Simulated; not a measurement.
# Ce2Si2Os2, a composed functional: a self-consistent calculation at fixed positions

Program: an electronic-structure code (development build), plane waves with its own PAW datasets. The cell is a slab in vacuum. It was generated, and needn't be a real material.

## Input

Lengths are in Å, energies in eV and positions fractional. Keys for the starting density, mixing and convergence are left out.

```yaml
crystal:
  lattice:
    - [4.011478, 0.0, 0.0]
    - [-0.049383, 6.685762, 0.0]
    - [0.0, 0.0, 19.38801327]
  atoms:
    - { symbol: Ce, position: [0.266356, 0.687558, 0.45672538] }
    - { symbol: Ce, position: [0.736787, 0.362818, 0.56046753] }
    - { symbol: Si, position: [0.214729, 0.183166, 0.43841522] }
    - { symbol: Si, position: [0.762841, 0.821319, 0.55045148] }
    - { symbol: Os, position: [0.234006, 0.016424, 0.56158479] }
    - { symbol: Os, position: [0.760538, 0.982565, 0.45615548] }
kpoints:
  mp_grid: { grid: [5, 3, 1], shift: [0.5, 0.0, 0.0] }
magnetization:
  spin_polarized: false
scf:
  occupations: { method: fermi_dirac }
  lower_state_search: standard
hamiltonian:
  pseudopotentials: { kind: paw }
  xc: { exchange: r2scan, correlation: pbe }
efield:
  axis: 3
  dipole_correction: true
  amplitude: -0.288
basis:
  ecutwfc: 500
```

## Result

- Free energy: -37243.1074 eV per cell, -6207.1846 eV per atom (its zero depends on the PAW datasets)
- Energy extrapolated to zero smearing: -37242.9176 eV per cell
- Valence electrons: 64
- k-points at the start of the run: 8
- Spin: not polarised

Electrons near each atom are the smooth valence density's integral over a sphere (radii in Å: Ce 1.40, Si 1.40, Os 1.40). The spheres may overlap, only waves up to 11 Å⁻¹ are summed, and the values aren't ionic charges.

| Atom | Electrons |
|---|---|
| Ce 1 | 9.48 |
| Ce 2 | 9.30 |
| Si 3 | 3.47 |
| Si 4 | 4.29 |
| Os 5 | 14.91 |
| Os 6 | 15.30 |

Long-wave Fourier components of the smooth valence density, as its integral over the cell times exp(-iG·r), in electrons:

| h k l | d, Å | Re | Im |
|---|---|---|---|
| 0 0 1 | 19.388 | -59.1 | 2.66 |
| 0 0 2 | 9.694 | 46.2 | -4.18 |
| 0 1 0 | 6.686 | 21.3 | 1.67 |
| 0 0 3 | 6.463 | -28.8 | 4.00 |
| 0 1 1 | 6.321 | -16.0 | -1.78 |
| 0 1 -1 | 6.321 | -23.6 | -2.11 |
| 0 1 2 | 5.504 | 8.69 | 2.50 |
| 0 1 -2 | 5.504 | 22.6 | 2.73 |
| 0 0 4 | 4.847 | 11.4 | -2.23 |
| 0 1 3 | 4.647 | -1.14 | -3.56 |
| 0 1 -3 | 4.647 | -18.9 | -3.06 |
| 1 0 0 | 4.011 | 1.39 | 0.12 |
| 1 0 1 | 3.928 | 0.79 | -0.24 |
| 1 0 -1 | 3.928 | -3.33 | -0.44 |

This state isn't known to be the ground state.
